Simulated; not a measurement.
# O4Rh2, r2SCAN with spin-orbit coupling: a self-consistent calculation at fixed positions

Program: an electronic-structure code (development build), plane waves with its own PAW datasets. The cell matches entry 1538934 of the Crystallography Open Database, at 0.974 times its volume per atom.

## Input

Lengths are in Å, energies in eV and positions fractional. Keys for the starting density, mixing and convergence are left out.

```yaml
crystal:
  lattice:
    - [4.450163, 0.0, 0.0]
    - [0.0, 4.450163, 0.0]
    - [0.0, 0.0, 3.063266]
  atoms:
    - { symbol: O, position: [0.307, 0.307, 0.0] }
    - { symbol: O, position: [0.193, 0.807, 0.5] }
    - { symbol: O, position: [0.693, 0.693, 0.0] }
    - { symbol: O, position: [0.807, 0.193, 0.5] }
    - { symbol: Rh, position: [0.0, 0.0, 0.0], spin: 1, spin_axis: [0.0, 0.0, 1.0] }
    - { symbol: Rh, position: [0.5, 0.5, 0.5], spin: 1, spin_axis: [0.0, 0.0, 1.0] }
kpoints:
  mp_grid: { grid: [4, 4, 6], shift: [0.5, 0.5, 0.5] }
magnetization:
  noncollinear: true
  spin_orbit: true
scf:
  occupations: { method: cold, width: 0.0571 }
hamiltonian:
  pseudopotentials: { kind: paw_fr }
  xc: r2scan
total_charge: -2
basis:
  ecutwfc: 500
```

## Result

- Free energy: -15059.2016 eV per cell, -2509.8669 eV per atom (its zero depends on the PAW datasets)
- Energy extrapolated to zero smearing: -15059.2016 eV per cell
- Valence electrons: 60
- k-points at the start of the run: 9
- Spin: spinor wavefunctions, with every site's spin moment under 0.01 μB

Electrons near each atom are the smooth valence density's integral over a sphere (radii in Å: O 0.95, Rh 1.40). The spheres may overlap, only waves up to 11 Å⁻¹ are summed, and the values aren't ionic charges.

| Atom | Electrons |
|---|---|
| O 1 | 5.94 |
| O 2 | 5.94 |
| O 3 | 5.94 |
| O 4 | 5.94 |
| Rh 5 | 17.59 |
| Rh 6 | 17.59 |

Long-wave Fourier components of the smooth valence density, as its integral over the cell times exp(-iG·r), in electrons:

| h k l | d, Å | Re | Im |
|---|---|---|---|
| 1 1 0 | 3.147 | 24.2 | 0.00 |
| 1 -1 0 | 3.147 | 24.2 | 0.00 |
| 0 1 1 | 2.523 | 12.7 | 0.00 |
| 0 1 -1 | 2.523 | 12.7 | 0.00 |
| 1 0 1 | 2.523 | 12.7 | 0.00 |
| 1 0 -1 | 2.523 | 12.7 | 0.00 |
| 0 2 0 | 2.225 | 5.21 | 0.00 |
| 2 0 0 | 2.225 | 5.21 | 0.00 |
| 1 1 1 | 2.195 | -12.1 | 0.00 |
| 1 1 -1 | 2.195 | -12.1 | 0.00 |
| 1 -1 1 | 2.195 | 12.1 | 0.00 |
| 1 -1 -1 | 2.195 | 12.1 | 0.00 |
| 1 2 0 | 1.990 | 7.51 | 0.00 |
| 1 -2 0 | 1.990 | -7.51 | 0.00 |

This state isn't known to be the ground state.
